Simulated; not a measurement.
# Ga2SiMn3Ho3, PBE: a self-consistent calculation at fixed positions

Program: an electronic-structure code (development build), plane waves with its own PAW datasets. The cell is strained, with displaced atoms. It was generated, and needn't be a real material.

## Input

Lengths are in Å, energies in eV and positions fractional. Keys for the starting density, mixing and convergence are left out.

```yaml
crystal:
  lattice:
    - [3.379555, 5.847822, -0.00254]
    - [-3.377375, 5.846563, 0.005006]
    - [-0.004606, 0.000869, 4.121746]
  atoms:
    - { symbol: Ga, position: [0.332566, 0.343991, 0.988742] }
    - { symbol: Ga, position: [0.671436, 0.661379, 0.002665] }
    - { symbol: Si, position: [0.995371, 0.006568, 0.499836] }
    - { symbol: Mn, position: [0.230649, 0.774133, 0.992083] }
    - { symbol: Mn, position: [0.757114, 0.006981, 0.013946] }
    - { symbol: Mn, position: [0.004291, 0.22867, 0.025733] }
    - { symbol: Ho, position: [0.563345, 0.436913, 0.500806] }
    - { symbol: Ho, position: [0.43483, 0.991301, 0.484078] }
    - { symbol: Ho, position: [0.003903, 0.564263, 0.497749] }
kpoints:
  mp_grid: { grid: [3, 3, 5], shift: [0.5, 0.5, 0.5] }
magnetization:
  spin_polarized: false
scf:
  occupations: { method: fermi_dirac }
  lower_state_search: "off"
hamiltonian:
  pseudopotentials: { kind: paw }
  xc: pbe
basis:
  ecutwfc: 420
```

## Result

- Free energy: -53849.6479 eV per cell, -5983.2942 eV per atom (its zero depends on the PAW datasets)
- Energy extrapolated to zero smearing: -53848.5902 eV per cell
- Valence electrons: 138
- k-points at the start of the run: 23
- Spin: not polarised

Electrons near each atom are the smooth valence density's integral over a sphere (radii in Å: Ga 1.40, Si 1.40, Mn 1.40, Ho 1.40). The spheres may overlap, only waves up to 11 Å⁻¹ are summed, and the values aren't ionic charges.

| Atom | Electrons |
|---|---|
| Ga 1 | 12.31 |
| Ga 2 | 12.31 |
| Si 3 | 3.44 |
| Mn 4 | 14.45 |
| Mn 5 | 14.41 |
| Mn 6 | 14.46 |
| Ho 7 | 19.06 |
| Ho 8 | 19.04 |
| Ho 9 | 19.04 |

Long-wave Fourier components of the smooth valence density, as its integral over the cell times exp(-iG·r), in electrons:

| h k l | d, Å | Re | Im |
|---|---|---|---|
| 1 0 0 | 5.851 | -8.05 | -0.69 |
| 0 1 0 | 5.850 | -7.88 | 0.59 |
| 1 1 0 | 5.847 | -6.67 | -0.72 |
| 0 0 1 | 4.122 | 6.86 | -3.66 |
| 1 -1 0 | 3.378 | -5.25 | -1.64 |
| 2 1 0 | 3.377 | -5.59 | 1.80 |
| 1 2 0 | 3.376 | -2.98 | -5.36 |
| 0 1 1 | 3.373 | 13.2 | -3.80 |
| 1 0 -1 | 3.372 | 12.6 | 1.31 |
| 1 1 1 | 3.369 | 12.2 | 2.15 |
| 1 1 -1 | 3.368 | 16.5 | -1.10 |
| 1 0 1 | 3.367 | 15.8 | -0.67 |
| 0 1 -1 | 3.366 | 16.1 | 1.77 |
| 2 0 0 | 2.926 | 13.3 | -2.26 |

This state isn't known to be the ground state.
